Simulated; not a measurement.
# O8Sr4Pr2, r2SCAN: a self-consistent calculation at fixed positions

Program: an electronic-structure code (development build), plane waves with its own PAW datasets. The cell matches entry 1521025 of the Crystallography Open Database, at 0.979 times its volume per atom.

## Input

Lengths are in Å, energies in eV and positions fractional. Keys for the starting density, mixing and convergence are left out.

```yaml
crystal:
  lattice:
    - [6.08152232, 0.0, 0.0]
    - [0.0, 10.20981954, 0.0]
    - [0.0, 0.0, 3.56483616]
  atoms:
    - { symbol: O, position: [0.355, 0.3089, 0.0] }
    - { symbol: O, position: [0.645, 0.6911, 0.0] }
    - { symbol: O, position: [0.855, 0.1911, 0.0] }
    - { symbol: O, position: [0.145, 0.8089, 0.0] }
    - { symbol: Sr, position: [0.0643, 0.32083, 0.5] }
    - { symbol: Sr, position: [0.9357, 0.67917, 0.5] }
    - { symbol: Sr, position: [0.5643, 0.17917, 0.5] }
    - { symbol: Sr, position: [0.4357, 0.82083, 0.5] }
    - { symbol: Pr, position: [0.0, 0.0, 0.0] }
    - { symbol: Pr, position: [0.5, 0.5, 0.0] }
    - { symbol: O, position: [0.2291, 0.0469, 0.5] }
    - { symbol: O, position: [0.7709, 0.9531, 0.5] }
    - { symbol: O, position: [0.7291, 0.4531, 0.5] }
    - { symbol: O, position: [0.2709, 0.5469, 0.5] }
kpoints:
  mp_grid: { grid: [3, 2, 5], shift: [0.5, 0.5, 0.5] }
magnetization:
  spin_polarized: false
scf:
  occupations: { method: fermi_dirac, width: 0.1065 }
  lower_state_search: standard
hamiltonian:
  pseudopotentials: { kind: paw }
  xc: r2scan
basis:
  ecutwfc: 500
```

## Result

- Free energy: -32689.7532 eV per cell, -2334.9824 eV per atom (its zero depends on the PAW datasets)
- Energy extrapolated to zero smearing: -32689.5768 eV per cell
- Valence electrons: 114
- k-points at the start of the run: 6
- Spin: not polarised

Electrons near each atom are the smooth valence density's integral over a sphere (radii in Å: O 0.95, Sr 1.40, Pr 1.40). The spheres may overlap, only waves up to 11 Å⁻¹ are summed, and the values aren't ionic charges.

| Atom | Electrons |
|---|---|
| O 1 | 5.72 |
| O 2 | 5.72 |
| O 3 | 5.72 |
| O 4 | 5.72 |
| Sr 5 | 8.14 |
| Sr 6 | 8.14 |
| Sr 7 | 8.14 |
| Sr 8 | 8.14 |
| Pr 9 | 10.69 |
| Pr 10 | 10.69 |
| O 11 | 5.68 |
| O 12 | 5.68 |
| O 13 | 5.68 |
| O 14 | 5.68 |

Long-wave Fourier components of the smooth valence density, as its integral over the cell times exp(-iG·r), in electrons:

| h k l | d, Å | Re | Im |
|---|---|---|---|
| 1 1 0 | 5.225 | 15.1 | 0.00 |
| 1 -1 0 | 5.225 | 15.1 | 0.00 |
| 0 2 0 | 5.105 | 2.23 | 0.00 |
| 1 2 0 | 3.910 | 7.07 | 0.00 |
| 1 -2 0 | 3.910 | -7.07 | 0.00 |
| 0 0 1 | 3.565 | -8.80 | 0.00 |
| 2 0 0 | 3.041 | 1.78 | 0.00 |
| 1 3 0 | 2.970 | 19.0 | 0.00 |
| 1 -3 0 | 2.970 | 19.0 | 0.00 |
| 1 1 1 | 2.945 | 20.0 | 0.00 |
| 1 1 -1 | 2.945 | 20.0 | 0.00 |
| 1 -1 1 | 2.945 | 20.0 | 0.00 |
| 1 -1 -1 | 2.945 | 20.0 | 0.00 |
| 0 2 1 | 2.923 | -6.35 | 0.00 |

This state isn't known to be the ground state.
